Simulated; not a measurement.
# Bi2O2Br2, r2SCAN: a self-consistent calculation at fixed positions

Program: an electronic-structure code (development build), plane waves with its own PAW datasets. The cell matches entry 9011783 of the Crystallography Open Database, at 1.044 times its volume per atom.

## Input

Lengths are in Å, energies in eV and positions fractional. Keys for the starting density, mixing and convergence are left out.

```yaml
crystal:
  lattice:
    - [3.97687673, 0.0, 0.0]
    - [0.0, 3.97687673, 0.0]
    - [0.0, 0.0, 8.22767099]
  atoms:
    - { symbol: Bi, position: [0.0, 0.5, 0.153] }
    - { symbol: Bi, position: [0.5, 0.0, 0.847] }
    - { symbol: O, position: [0.0, 0.0, 0.0] }
    - { symbol: O, position: [0.5, 0.5, 0.0] }
    - { symbol: Br, position: [0.0, 0.5, 0.65] }
    - { symbol: Br, position: [0.5, 0.0, 0.35] }
kpoints:
  mp_grid: { grid: [5, 5, 3], shift: [0.5, 0.5, 0.5] }
magnetization:
  spin_polarized: false
scf:
  occupations: { method: fermi_dirac }
  lower_state_search: "off"
hamiltonian:
  pseudopotentials: { kind: paw }
  xc: r2scan
basis:
  ecutwfc: 500
```

## Result

- Free energy: -31547.1756 eV per cell, -5257.8626 eV per atom (its zero depends on the PAW datasets)
- Energy extrapolated to zero smearing: -31547.1756 eV per cell
- Valence electrons: 56
- k-points at the start of the run: 12
- Spin: not polarised

Electrons near each atom are the smooth valence density's integral over a sphere (radii in Å: Bi 1.40, O 0.95, Br 1.40). The spheres may overlap, only waves up to 11 Å⁻¹ are summed, and the values aren't ionic charges.

| Atom | Electrons |
|---|---|
| Bi 1 | 12.52 |
| Bi 2 | 12.52 |
| O 3 | 5.66 |
| O 4 | 5.66 |
| Br 5 | 6.08 |
| Br 6 | 6.08 |

Long-wave Fourier components of the smooth valence density, as its integral over the cell times exp(-iG·r), in electrons:

| h k l | d, Å | Re | Im |
|---|---|---|---|
| 0 0 1 | 8.228 | 19.5 | 0.00 |
| 0 0 2 | 4.114 | 0.63 | 0.00 |
| 0 1 1 | 3.580 | 0.00 | 8.84 |
| 0 1 -1 | 3.580 | 0.00 | -8.84 |
| 1 0 1 | 3.580 | 0.00 | -8.84 |
| 1 0 -1 | 3.580 | 0.00 | 8.84 |
| 0 1 2 | 2.859 | 0.00 | 18.9 |
| 0 1 -2 | 2.859 | 0.00 | -18.9 |
| 1 0 2 | 2.859 | 0.00 | -18.9 |
| 1 0 -2 | 2.859 | 0.00 | 18.9 |
| 1 1 0 | 2.812 | -11.0 | 0.00 |
| 1 -1 0 | 2.812 | -11.0 | 0.00 |
| 0 0 3 | 2.743 | -0.79 | 0.00 |
| 1 1 1 | 2.661 | 3.06 | 0.00 |

This state isn't known to be the ground state.
